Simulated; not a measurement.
# ZrRh, a composed functional: a self-consistent calculation at fixed positions

Program: an electronic-structure code (development build), plane waves with its own PAW datasets. The cell is strained, with displaced atoms. It was generated, and needn't be a real material.

## Input

Lengths are in Å, energies in eV and positions fractional. Keys for the starting density, mixing and convergence are left out.

```yaml
crystal:
  lattice:
    - [3.401302, 0.004646, -0.031655]
    - [0.004646, 3.414497, 0.012177]
    - [-0.031655, 0.012177, 3.315569]
  atoms:
    - { symbol: Zr, position: [0.49766, 0.489892, 0.486449], spin: 0.0 }
    - { symbol: Rh, position: [0.013058, 0.983409, 0.989735], spin: 1.0 }
kpoints:
  mp_grid: { grid: [5, 5, 5], shift: [0, 0, 0] }
magnetization:
  spin_polarized: true
scf:
  occupations: { method: cold, width: 0.0575 }
hamiltonian:
  pseudopotentials: { kind: paw }
  xc:
    exchange: pbe
    correlation: pbe
    exx: { coeff: 0.134, omega: 0.257 }
basis:
  ecutwfc: 420
```

## Result

- Free energy: -10590.3437 eV per cell, -5295.1719 eV per atom (its zero depends on the PAW datasets)
- Energy extrapolated to zero smearing: -10590.3440 eV per cell
- Valence electrons: 29
- k-points at the start of the run: 63
- Spin: collinear
- Total spin moment of the cell: about 0.7 μB

Electrons near each atom are the smooth valence density's integral over a sphere (radii in Å: Zr 1.40, Rh 1.40). The spheres may overlap, only waves up to 11 Å⁻¹ are summed, and the values aren't ionic charges. The spin moments are the program's own, from other spheres that don't overlap.

| Atom | Electrons | Spin moment, μB |
|---|---|---|
| Zr 1 | 9.90 | 0.16 |
| Rh 2 | 16.24 | 0.36 |

Long-wave Fourier components of the smooth valence density, as its integral over the cell times exp(-iG·r), in electrons:

| h k l | d, Å | Re | Im |
|---|---|---|---|
| 0 1 0 | 3.414 | 5.08 | 0.81 |
| 1 0 0 | 3.401 | 5.08 | -1.08 |
| 0 0 1 | 3.315 | 5.12 | 0.19 |
| 1 1 0 | 2.413 | 12.9 | 0.53 |
| 1 -1 0 | 2.406 | 12.7 | -1.80 |
| 1 0 -1 | 2.397 | 12.7 | -1.55 |
| 0 1 1 | 2.387 | 12.6 | 2.05 |
| 0 1 -1 | 2.370 | 12.6 | 0.24 |
| 1 0 1 | 2.352 | 12.5 | 0.27 |
| 1 -1 -1 | 1.965 | 3.15 | -1.18 |
| 1 1 -1 | 1.959 | 3.31 | -0.25 |
| 1 1 1 | 1.943 | 3.30 | 0.06 |
| 1 -1 1 | 1.930 | 3.21 | -0.86 |
| 0 2 0 | 1.707 | 7.05 | 1.31 |

This state isn't known to be the ground state.
